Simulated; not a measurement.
# Ti2Ge2Yb2, PBE: a self-consistent calculation at fixed positions

Program: an electronic-structure code (development build), plane waves with its own PAW datasets. The cell is a known structure type with other elements put in, then strained and with its atoms displaced. It was generated, and needn't be a real material.

## Input

Lengths are in Å, energies in eV and positions fractional. Keys for the starting density, mixing and convergence are left out.

```yaml
crystal:
  lattice:
    - [3.979614, -0.001634, -0.001182]
    - [-0.001634, 3.989546, 0.004233]
    - [-0.002229, 0.007981, 7.512289]
  atoms:
    - { symbol: Ti, position: [0.778093, 0.273652, 0.001354] }
    - { symbol: Ti, position: [0.254812, 0.754479, 0.002865] }
    - { symbol: Ge, position: [0.263453, 0.24493, 0.265352] }
    - { symbol: Ge, position: [0.736346, 0.750031, 0.742632] }
    - { symbol: Yb, position: [0.255861, 0.253826, 0.638026] }
    - { symbol: Yb, position: [0.750574, 0.744428, 0.333307] }
kpoints:
  mp_grid: { grid: [5, 5, 3], shift: [0.5, 0.5, 0.0] }
magnetization:
  spin_polarized: false
scf:
  occupations: { method: fermi_dirac }
  lower_state_search: "off"
hamiltonian:
  pseudopotentials: { kind: paw }
  xc: pbe
basis:
  ecutwfc: 420
```

## Result

- Free energy: -41182.4381 eV per cell, -6863.7397 eV per atom (its zero depends on the PAW datasets)
- Energy extrapolated to zero smearing: -41182.2458 eV per cell
- Valence electrons: 100
- k-points at the start of the run: 38
- Spin: not polarised

Electrons near each atom are the smooth valence density's integral over a sphere (radii in Å: Ti 1.40, Ge 1.40, Yb 1.40). The spheres may overlap, only waves up to 11 Å⁻¹ are summed, and the values aren't ionic charges.

| Atom | Electrons |
|---|---|
| Ti 1 | 10.88 |
| Ti 2 | 10.88 |
| Ge 3 | 13.24 |
| Ge 4 | 13.15 |
| Yb 5 | 22.10 |
| Yb 6 | 22.15 |

Long-wave Fourier components of the smooth valence density, as its integral over the cell times exp(-iG·r), in electrons:

| h k l | d, Å | Re | Im |
|---|---|---|---|
| 0 0 1 | 7.512 | -5.49 | -2.55 |
| 0 1 0 | 3.990 | -1.83 | 0.10 |
| 1 0 0 | 3.980 | -1.26 | -0.12 |
| 0 0 2 | 3.756 | -16.9 | -1.59 |
| 0 1 1 | 3.527 | 7.69 | 3.15 |
| 0 1 -1 | 3.520 | -8.57 | 3.39 |
| 1 0 -1 | 3.518 | -6.31 | 3.63 |
| 1 0 1 | 3.516 | 9.77 | 2.45 |
| 1 -1 0 | 2.819 | 36.5 | -0.89 |
| 1 1 0 | 2.816 | -36.9 | -2.45 |
| 0 1 2 | 2.738 | -26.6 | -5.33 |
| 1 0 -2 | 2.732 | 28.6 | -5.94 |
| 0 1 -2 | 2.732 | 25.0 | -5.22 |
| 1 0 2 | 2.731 | -23.5 | -4.94 |

This state isn't known to be the ground state.
